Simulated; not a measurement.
# Pr2Ge3Mn6, PBE: a self-consistent calculation at fixed positions

Program: an electronic-structure code (development build), plane waves with its own PAW datasets. The cell is a known structure type with other elements put in, then strained and with its atoms displaced. It was generated, and needn't be a real material.

## Input

Lengths are in Å, energies in eV and positions fractional. Keys for the starting density, mixing and convergence are left out.

```yaml
crystal:
  lattice:
    - [7.443215, -0.13468, 0.008233]
    - [-3.838243, 6.562637, 0.00436]
    - [0.004408, 0.005241, 4.097758]
  atoms:
    - { symbol: Pr, position: [0.341136, 0.677092, 0.998757] }
    - { symbol: Pr, position: [0.665321, 0.32791, 0.998181] }
    - { symbol: Ge, position: [0.383707, 0.004591, 0.499394] }
    - { symbol: Ge, position: [0.618146, 0.62002, 0.503748] }
    - { symbol: Ge, position: [0.002436, 0.383955, 0.497286] }
    - { symbol: Mn, position: [0.714847, 0.002033, 0.497245] }
    - { symbol: Mn, position: [0.28225, 0.285452, 0.50086] }
    - { symbol: Mn, position: [0.996049, 0.706717, 0.491953] }
    - { symbol: Mn, position: [0.18035, 0.993105, 0.992008] }
    - { symbol: Mn, position: [0.805783, 0.81041, 0.992133] }
    - { symbol: Mn, position: [0.99652, 0.186512, 0.00157] }
kpoints:
  mp_grid: { grid: [3, 3, 5], shift: [0.0, 0.0, 0.5] }
magnetization:
  spin_polarized: false
scf:
  occupations: { method: fermi_dirac }
  lower_state_search: "off"
hamiltonian:
  pseudopotentials: { kind: paw }
  xc: pbe
basis:
  ecutwfc: 420
```

## Result

- Free energy: -50145.7786 eV per cell, -4558.7071 eV per atom (its zero depends on the PAW datasets)
- Energy extrapolated to zero smearing: -50145.2074 eV per cell
- Valence electrons: 158
- k-points at the start of the run: 23
- Spin: not polarised

Electrons near each atom are the smooth valence density's integral over a sphere (radii in Å: Pr 1.40, Ge 1.40, Mn 1.40). The spheres may overlap, only waves up to 11 Å⁻¹ are summed, and the values aren't ionic charges.

| Atom | Electrons |
|---|---|
| Pr 1 | 10.45 |
| Pr 2 | 10.44 |
| Ge 3 | 13.21 |
| Ge 4 | 13.23 |
| Ge 5 | 13.21 |
| Mn 6 | 14.44 |
| Mn 7 | 14.39 |
| Mn 8 | 14.42 |
| Mn 9 | 14.55 |
| Mn 10 | 14.61 |
| Mn 11 | 14.56 |

Long-wave Fourier components of the smooth valence density, as its integral over the cell times exp(-iG·r), in electrons:

| h k l | d, Å | Re | Im |
|---|---|---|---|
| 1 -1 0 | 6.558 | 14.4 | 0.87 |
| 0 1 0 | 6.492 | 15.5 | 0.38 |
| 1 0 0 | 6.357 | 15.0 | 1.19 |
| 0 0 1 | 4.098 | -17.8 | 0.52 |
| 1 -2 0 | 3.801 | -15.4 | -10.9 |
| 2 -1 0 | 3.720 | -15.9 | 10.4 |
| 1 1 0 | 3.684 | -16.2 | -11.1 |
| 1 -1 1 | 3.476 | 12.1 | 1.50 |
| 1 -1 -1 | 3.474 | 11.4 | -1.16 |
| 0 1 1 | 3.469 | 12.6 | 1.59 |
| 0 1 -1 | 3.461 | 13.3 | 0.53 |
| 1 0 1 | 3.449 | 11.5 | -0.02 |
| 1 0 -1 | 3.439 | 11.4 | 1.22 |
| 2 -2 0 | 3.279 | -7.48 | 1.40 |

This state isn't known to be the ground state.
